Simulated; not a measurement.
# N8, Hartree-Fock: a self-consistent calculation at fixed positions

Program: an electronic-structure code (development build), plane waves with its own PAW datasets. The cell is strained, with displaced atoms. It was generated, and needn't be a real material.

## Input

Lengths are in Å, energies in eV and positions fractional. Keys for the starting density, mixing and convergence are left out.

```yaml
crystal:
  lattice:
    - [5.666485, 0.02212329, 0.04368907]
    - [0.02212329, 5.82391308, 0.00068331]
    - [0.04368907, 0.00068331, 5.53317684]
  atoms:
    - { symbol: "N", position: [0.06423306, 0.05089392, 0.06360681] }
    - { symbol: "N", position: [0.4558295, 0.93619355, 0.55955378] }
    - { symbol: "N", position: [0.54843146, 0.43704817, 0.94509493] }
    - { symbol: "N", position: [0.93919041, 0.56395384, 0.46141339] }
    - { symbol: "N", position: [0.93680765, 0.95470724, 0.94814448] }
    - { symbol: "N", position: [0.5493495, 0.05180384, 0.4508832] }
    - { symbol: "N", position: [0.43368012, 0.57322783, 0.05951728] }
    - { symbol: "N", position: [0.05105206, 0.45222881, 0.55405947] }
kpoints:
  mp_grid: { grid: [2, 2, 2], shift: [0, 0, 0] }
magnetization:
  spin_polarized: false
scf:
  occupations: { method: fermi_dirac }
hamiltonian:
  pseudopotentials: { kind: paw }
  xc: hf
basis:
  ecutwfc: 420
```

## Result

The hybrid ran on the mesh above. Its free energy and density were then corrected to a 3×3×3 mesh, by adding the change that a PBE run showed between the two meshes.

- Free energy: -3019.4014 eV per cell, -377.4252 eV per atom (its zero depends on the PAW datasets)
- Valence electrons: 40
- k-points at the start of the run: 8
- Spin: not polarised

Electrons near each atom are the smooth valence density's integral over a sphere (radii in Å: N 1.02). The spheres may overlap, only waves up to 11 Å⁻¹ are summed, and the values aren't ionic charges.

| Atom | Electrons |
|---|---|
| N 1 | 5.43 |
| N 2 | 5.75 |
| N 3 | 5.17 |
| N 4 | 5.75 |
| N 5 | 5.43 |
| N 6 | 5.75 |
| N 7 | 5.17 |
| N 8 | 5.75 |

Long-wave Fourier components of the smooth valence density, as its integral over the cell times exp(-iG·r), in electrons:

| h k l | d, Å | Re | Im |
|---|---|---|---|
| 0 1 0 | 5.824 | 0.40 | 0.84 |
| 1 0 0 | 5.666 | -0.29 | -0.10 |
| 0 0 1 | 5.533 | -0.32 | 0.26 |
| 1 1 0 | 4.077 | -0.35 | 0.09 |
| 1 -1 0 | 4.045 | -0.53 | 0.53 |
| 0 1 1 | 4.011 | 0.60 | -0.89 |
| 0 1 -1 | 4.011 | 0.39 | -0.14 |
| 1 0 1 | 3.990 | -0.56 | -0.81 |
| 1 0 -1 | 3.928 | 0.44 | -0.65 |
| 1 1 1 | 3.300 | 22.8 | -0.66 |
| 1 -1 1 | 3.283 | 22.3 | -0.11 |
| 1 1 -1 | 3.264 | 23.2 | 0.74 |
| 1 -1 -1 | 3.249 | 22.2 | 1.29 |
| 0 2 0 | 2.912 | 18.4 | -0.57 |

This state isn't known to be the ground state.
